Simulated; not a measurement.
# In8Pt2, r2SCAN: a self-consistent calculation at fixed positions

Program: an electronic-structure code (development build), plane waves with its own PAW datasets. The cell is a known structure type with other elements put in, at an estimated volume, with no exact symmetry. It was generated, and needn't be a real material.

## Input

Lengths are in Å, energies in eV and positions fractional. Keys for the starting density, mixing and convergence are left out.

```yaml
crystal:
  lattice:
    - [6.39610435, -0.00580358, 0.03685724]
    - [-0.00580358, 6.43031029, 0.06394293]
    - [0.03306356, 0.05736149, 5.58950179]
  atoms:
    - { symbol: In, position: [0.161986, 0.62143, 0.291155] }
    - { symbol: In, position: [0.326692, 0.122712, 0.216622] }
    - { symbol: In, position: [0.819003, 0.279557, 0.216944] }
    - { symbol: In, position: [0.717989, 0.811818, 0.237904] }
    - { symbol: In, position: [0.166197, 0.346024, 0.731165] }
    - { symbol: In, position: [0.333129, 0.829308, 0.773598] }
    - { symbol: In, position: [0.831942, 0.696063, 0.785538] }
    - { symbol: In, position: [0.658507, 0.18332, 0.778313] }
    - { symbol: Pt, position: [0.008131, 0.013058, 0.99579] }
    - { symbol: Pt, position: [0.444449, 0.476294, 0.981813] }
kpoints:
  mp_grid: { grid: [3, 3, 3], shift: [0.5, 0.0, 0.5] }
magnetization:
  spin_polarized: false
scf:
  occupations: { method: fermi_dirac, width: 0.0315 }
  lower_state_search: "off"
hamiltonian:
  pseudopotentials: { kind: paw }
  xc: r2scan
basis:
  ecutwfc: 500
```

## Result

- Free energy: -69968.6982 eV per cell, -6996.8698 eV per atom (its zero depends on the PAW datasets)
- Energy extrapolated to zero smearing: -69968.6901 eV per cell
- Valence electrons: 140
- k-points at the start of the run: 14
- Spin: not polarised

Electrons near each atom are the smooth valence density's integral over a sphere (radii in Å: In 1.40, Pt 1.40). The spheres may overlap, only waves up to 11 Å⁻¹ are summed, and the values aren't ionic charges.

| Atom | Electrons |
|---|---|
| In 1 | 11.45 |
| In 2 | 11.57 |
| In 3 | 11.61 |
| In 4 | 11.52 |
| In 5 | 11.61 |
| In 6 | 11.52 |
| In 7 | 11.52 |
| In 8 | 11.56 |
| Pt 9 | 17.40 |
| Pt 10 | 17.27 |

Long-wave Fourier components of the smooth valence density, as its integral over the cell times exp(-iG·r), in electrons:

| h k l | d, Å | Re | Im |
|---|---|---|---|
| 0 1 0 | 6.429 | 2.06 | -3.46 |
| 1 0 0 | 6.396 | 3.56 | -4.84 |
| 0 0 1 | 5.588 | 37.9 | 2.41 |
| 1 -1 0 | 4.539 | 11.3 | 4.44 |
| 1 1 0 | 4.530 | 8.75 | 9.98 |
| 0 1 1 | 4.261 | 3.69 | -8.21 |
| 1 0 1 | 4.233 | 0.86 | -3.78 |
| 1 0 -1 | 4.184 | -4.40 | 4.50 |
| 0 1 -1 | 4.176 | 5.49 | -1.65 |
| 1 1 1 | 3.558 | 22.2 | 2.86 |
| 1 -1 -1 | 3.534 | 23.9 | -1.83 |
| 1 -1 1 | 3.513 | 24.3 | -0.45 |
| 1 1 -1 | 3.481 | 22.7 | -0.56 |
| 0 2 0 | 3.215 | -8.66 | -2.72 |

This state isn't known to be the ground state.
